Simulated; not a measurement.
# KH, PBE: a self-consistent calculation at fixed positions

Program: an electronic-structure code (development build), plane waves with its own PAW datasets. The cell is strained, with displaced atoms. It was generated, and needn't be a real material.

## Input

Lengths are in Å, energies in eV and positions fractional. Keys for the starting density, mixing and convergence are left out.

```yaml
crystal:
  lattice:
    - [0.113982, 2.801201, 2.703347]
    - [2.85421, 0.068832, 2.748497]
    - [2.86666, 2.858801, 0.056382]
  atoms:
    - { symbol: K, position: [0.03107, 0.978041, 0.989378] }
    - { symbol: H, position: [0.471907, 0.468601, 0.521059] }
kpoints:
  mp_grid: { grid: [6, 6, 6], shift: [0.5, 0.5, 0.0] }
magnetization:
  spin_polarized: false
scf:
  occupations: { method: cold, width: 0.1735 }
  lower_state_search: "off"
hamiltonian:
  pseudopotentials: { kind: paw }
  xc: pbe
basis:
  ecutwfc: 420
```

## Result

- Free energy: -1554.0064 eV per cell, -777.0032 eV per atom (its zero depends on the PAW datasets)
- Energy extrapolated to zero smearing: -1554.0064 eV per cell
- Valence electrons: 10
- k-points at the start of the run: 108
- Spin: not polarised

Electrons near each atom are the smooth valence density's integral over a sphere (radii in Å: K 1.40, H 0.66). The spheres may overlap, only waves up to 11 Å⁻¹ are summed, and the values aren't ionic charges.

| Atom | Electrons |
|---|---|
| K 1 | 7.85 |
| H 2 | 0.62 |

Long-wave Fourier components of the smooth valence density, as its integral over the cell times exp(-iG·r), in electrons:

| h k l | d, Å | Re | Im |
|---|---|---|---|
| 1 1 1 | 3.283 | 4.56 | -0.16 |
| 0 0 1 | 3.193 | 4.44 | 0.47 |
| 0 1 0 | 3.179 | 4.39 | 0.56 |
| 1 0 0 | 3.109 | 4.27 | -1.16 |
| 0 1 1 | 2.800 | 5.45 | 1.02 |
| 1 0 1 | 2.793 | 5.50 | -0.57 |
| 1 1 0 | 2.696 | 5.28 | 0.02 |
| 1 1 2 | 2.024 | 3.46 | 0.28 |
| 1 2 1 | 1.979 | 3.25 | 0.61 |
| 2 1 1 | 1.943 | 3.12 | -0.34 |
| 0 1 -1 | 1.937 | 3.15 | 0.34 |
| 1 -1 0 | 1.934 | 3.02 | -0.91 |
| 1 0 -1 | 1.907 | 2.97 | -0.56 |
| 1 2 2 | 1.722 | 1.76 | 0.36 |

This state isn't known to be the ground state.
